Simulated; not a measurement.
# GaZn3P, r2SCAN: a self-consistent calculation at fixed positions

Program: an electronic-structure code (development build), plane waves with its own PAW datasets. The cell is a known structure type with other elements put in, at an estimated volume. It was generated, and needn't be a real material.

## Input

Lengths are in Å, energies in eV and positions fractional. Keys for the starting density, mixing and convergence are left out.

```yaml
crystal:
  lattice:
    - [4.1729, 0.0, 0.0]
    - [0.0, 4.1729, 0.0]
    - [0.0, 0.0, 4.1729]
  atoms:
    - { symbol: Ga, position: [0.0, 0.0, 0.0] }
    - { symbol: Zn, position: [0.0, 0.5, 0.5] }
    - { symbol: Zn, position: [0.5, 0.0, 0.5] }
    - { symbol: Zn, position: [0.5, 0.5, 0.0] }
    - { symbol: P, position: [0.5, 0.5, 0.5] }
kpoints:
  mp_grid: { grid: [4, 4, 4], shift: [0.0, 0.0, 0.0] }
magnetization:
  spin_polarized: false
scf:
  occupations: { method: gaussian, width: 0.0172 }
  lower_state_search: "off"
hamiltonian:
  pseudopotentials: { kind: paw }
  xc: r2scan
basis:
  ecutwfc: 500
```

## Result

- Free energy: -14522.0824 eV per cell, -2904.4165 eV per atom (its zero depends on the PAW datasets)
- Energy extrapolated to zero smearing: -14522.0818 eV per cell
- Valence electrons: 54
- k-points at the start of the run: 10
- Spin: not polarised

Electrons near each atom are the smooth valence density's integral over a sphere (radii in Å: Ga 1.40, Zn 1.40, P 1.39). The spheres may overlap, only waves up to 11 Å⁻¹ are summed, and the values aren't ionic charges.

| Atom | Electrons |
|---|---|
| Ga 1 | 11.89 |
| Zn 2 | 11.87 |
| Zn 3 | 11.87 |
| Zn 4 | 11.87 |
| P 5 | 6.06 |

Long-wave Fourier components of the smooth valence density, as its integral over the cell times exp(-iG·r), in electrons:

| h k l | d, Å | Re | Im |
|---|---|---|---|
| 0 0 1 | 4.173 | -2.20 | 0.00 |
| 0 1 0 | 4.173 | -2.20 | 0.00 |
| 1 0 0 | 4.173 | -2.20 | 0.00 |
| 0 1 1 | 2.951 | 2.42 | 0.00 |
| 0 1 -1 | 2.951 | 2.42 | 0.00 |
| 1 0 1 | 2.951 | 2.42 | 0.00 |
| 1 0 -1 | 2.951 | 2.42 | 0.00 |
| 1 1 0 | 2.951 | 2.42 | 0.00 |
| 1 -1 0 | 2.951 | 2.42 | 0.00 |
| 1 1 1 | 2.409 | 28.9 | 0.00 |
| 1 1 -1 | 2.409 | 28.9 | 0.00 |
| 1 -1 1 | 2.409 | 28.9 | 0.00 |
| 1 -1 -1 | 2.409 | 28.9 | 0.00 |
| 0 0 2 | 2.086 | 27.5 | 0.00 |

This state isn't known to be the ground state.
